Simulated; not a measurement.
# Cs2FeBr6Na, a composed functional: a self-consistent calculation at fixed positions

Program: an electronic-structure code (development build), plane waves with its own PAW datasets. The cell is a known structure type with other elements put in, then strained and with its atoms displaced. It was generated, and needn't be a real material.

## Input

Lengths are in Å, energies in eV and positions fractional. Keys for the starting density, mixing and convergence are left out.

```yaml
crystal:
  lattice:
    - [-0.020929, 5.468676, 5.430254]
    - [5.450265, -0.00068, 5.410005]
    - [5.456528, 5.45469, -0.006943]
  atoms:
    - { symbol: Cs, position: [0.75425, 0.743379, 0.750394] }
    - { symbol: Cs, position: [0.258344, 0.245319, 0.245276] }
    - { symbol: Fe, position: [0.000495, 0.015923, 0.985699], spin: 4.0 }
    - { symbol: Br, position: [0.773306, 0.766641, 0.2293] }
    - { symbol: Br, position: [0.220896, 0.232757, 0.771365] }
    - { symbol: Br, position: [0.230799, 0.771611, 0.773118] }
    - { symbol: Br, position: [0.774879, 0.230275, 0.232255] }
    - { symbol: Br, position: [0.770988, 0.223568, 0.773076] }
    - { symbol: Br, position: [0.223465, 0.777583, 0.225045] }
    - { symbol: Na, position: [0.498212, 0.503031, 0.501314] }
kpoints:
  mp_grid: { grid: [3, 3, 3], shift: [0.0, 0.0, 0.0] }
magnetization:
  spin_polarized: true
scf:
  occupations: { method: fermi_dirac, width: 0.0508 }
hamiltonian:
  pseudopotentials: { kind: paw }
  xc: { exchange: { pbe: 0.7, b88: 0.3 }, correlation: pbesol }
basis:
  ecutwfc: 420
```

## Result

- Free energy: -34124.4763 eV per cell, -3412.4476 eV per atom (its zero depends on the PAW datasets)
- Energy extrapolated to zero smearing: -34124.4723 eV per cell
- Valence electrons: 85
- k-points at the start of the run: 14
- Spin: collinear
- Total spin moment of the cell: about 1.0 μB

Electrons near each atom are the smooth valence density's integral over a sphere (radii in Å: Cs 1.40, Fe 1.40, Br 1.40, Na 1.40). The spheres may overlap, only waves up to 11 Å⁻¹ are summed, and the values aren't ionic charges. The spin moments are the program's own, from other spheres that don't overlap.

| Atom | Electrons | Spin moment, μB |
|---|---|---|
| Cs 1 | 6.68 | 0.00 |
| Cs 2 | 6.68 | 0.00 |
| Fe 3 | 15.49 | 1.07 |
| Br 4 | 6.08 | -0.02 |
| Br 5 | 6.12 | -0.01 |
| Br 6 | 6.09 | -0.01 |
| Br 7 | 6.08 | -0.02 |
| Br 8 | 6.11 | -0.01 |
| Br 9 | 6.08 | -0.02 |
| Na 10 | 8.21 | -0.01 |

Long-wave Fourier components of the smooth valence density, as its integral over the cell times exp(-iG·r), in electrons:

| h k l | d, Å | Re | Im |
|---|---|---|---|
| 1 0 0 | 6.314 | 11.5 | -0.07 |
| 0 0 1 | 6.293 | 11.4 | 1.29 |
| 0 1 0 | 6.283 | 11.0 | -1.25 |
| 1 1 1 | 6.282 | 11.0 | -0.05 |
| 0 1 1 | 5.464 | 20.7 | -0.70 |
| 1 0 1 | 5.462 | 20.8 | 1.13 |
| 1 1 0 | 5.423 | 20.7 | -1.80 |
| 1 -1 0 | 3.868 | 21.1 | 0.84 |
| 1 0 -1 | 3.859 | 21.0 | -1.60 |
| 1 1 2 | 3.858 | 21.0 | 1.40 |
| 2 1 1 | 3.853 | 21.1 | -1.58 |
| 0 1 -1 | 3.844 | 20.9 | -2.17 |
| 1 2 1 | 3.840 | 20.8 | -0.96 |
| 1 -1 -1 | 3.300 | 4.99 | -0.16 |

A later search on this cell and these settings reached a state 50 meV per atom lower, so the state above isn't the ground state.
